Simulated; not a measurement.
# Cl2Yb2O2, PBE: a self-consistent calculation at fixed positions

Program: an electronic-structure code (development build), plane waves with its own PAW datasets. The cell is a known structure type with other elements put in, at an estimated volume. It was generated, and needn't be a real material.

## Input

Lengths are in Å, energies in eV and positions fractional. Keys for the starting density, mixing and convergence are left out.

```yaml
crystal:
  lattice:
    - [3.746507, 0.0, 0.0]
    - [0.0, 3.746507, 0.0]
    - [0.0, 0.0, 8.22515]
  atoms:
    - { symbol: Cl, position: [0.0, 0.5, 0.67] }
    - { symbol: Cl, position: [0.5, 0.0, 0.33] }
    - { symbol: Yb, position: [0.0, 0.5, 0.133] }
    - { symbol: Yb, position: [0.5, 0.0, 0.867] }
    - { symbol: O, position: [0.0, 0.0, 0.0] }
    - { symbol: O, position: [0.5, 0.5, 0.0] }
kpoints:
  mp_grid: { grid: [5, 5, 3], shift: [0.0, 0.0, 0.5] }
magnetization:
  spin_polarized: false
scf:
  occupations: { method: fermi_dirac }
  lower_state_search: "off"
hamiltonian:
  pseudopotentials: { kind: paw }
  xc: pbe
basis:
  ecutwfc: 420
```

## Result

- Free energy: -30893.8931 eV per cell, -5148.9822 eV per atom (its zero depends on the PAW datasets)
- Energy extrapolated to zero smearing: -30893.6511 eV per cell
- Valence electrons: 74
- k-points at the start of the run: 12
- Spin: not polarised

Electrons near each atom are the smooth valence density's integral over a sphere (radii in Å: Cl 1.28, Yb 1.40, O 0.95). The spheres may overlap, only waves up to 11 Å⁻¹ are summed, and the values aren't ionic charges.

| Atom | Electrons |
|---|---|
| Cl 1 | 6.19 |
| Cl 2 | 6.19 |
| Yb 3 | 22.19 |
| Yb 4 | 22.19 |
| O 5 | 5.78 |
| O 6 | 5.78 |

Long-wave Fourier components of the smooth valence density, as the integral over the cell of the density times exp(-iG·r), in electrons:

| h k l | d, Å | Re | Im |
|---|---|---|---|
| 0 0 1 | 8.225 | 35.5 | 0.00 |
| 0 0 2 | 4.113 | 1.57 | 0.00 |
| 0 1 1 | 3.409 | 0.00 | 18.6 |
| 0 1 -1 | 3.409 | 0.00 | -18.6 |
| 1 0 1 | 3.409 | 0.00 | -18.6 |
| 1 0 -1 | 3.409 | 0.00 | 18.6 |
| 0 1 2 | 2.770 | 0.00 | 36.2 |
| 0 1 -2 | 2.770 | 0.00 | -36.2 |
| 1 0 2 | 2.770 | 0.00 | -36.2 |
| 1 0 -2 | 2.770 | 0.00 | 36.2 |
| 0 0 3 | 2.742 | -10.4 | 0.00 |
| 1 1 0 | 2.649 | -27.5 | 0.00 |
| 1 -1 0 | 2.649 | -27.5 | 0.00 |
| 1 1 1 | 2.522 | -9.11 | 0.00 |

This state isn't known to be the ground state.
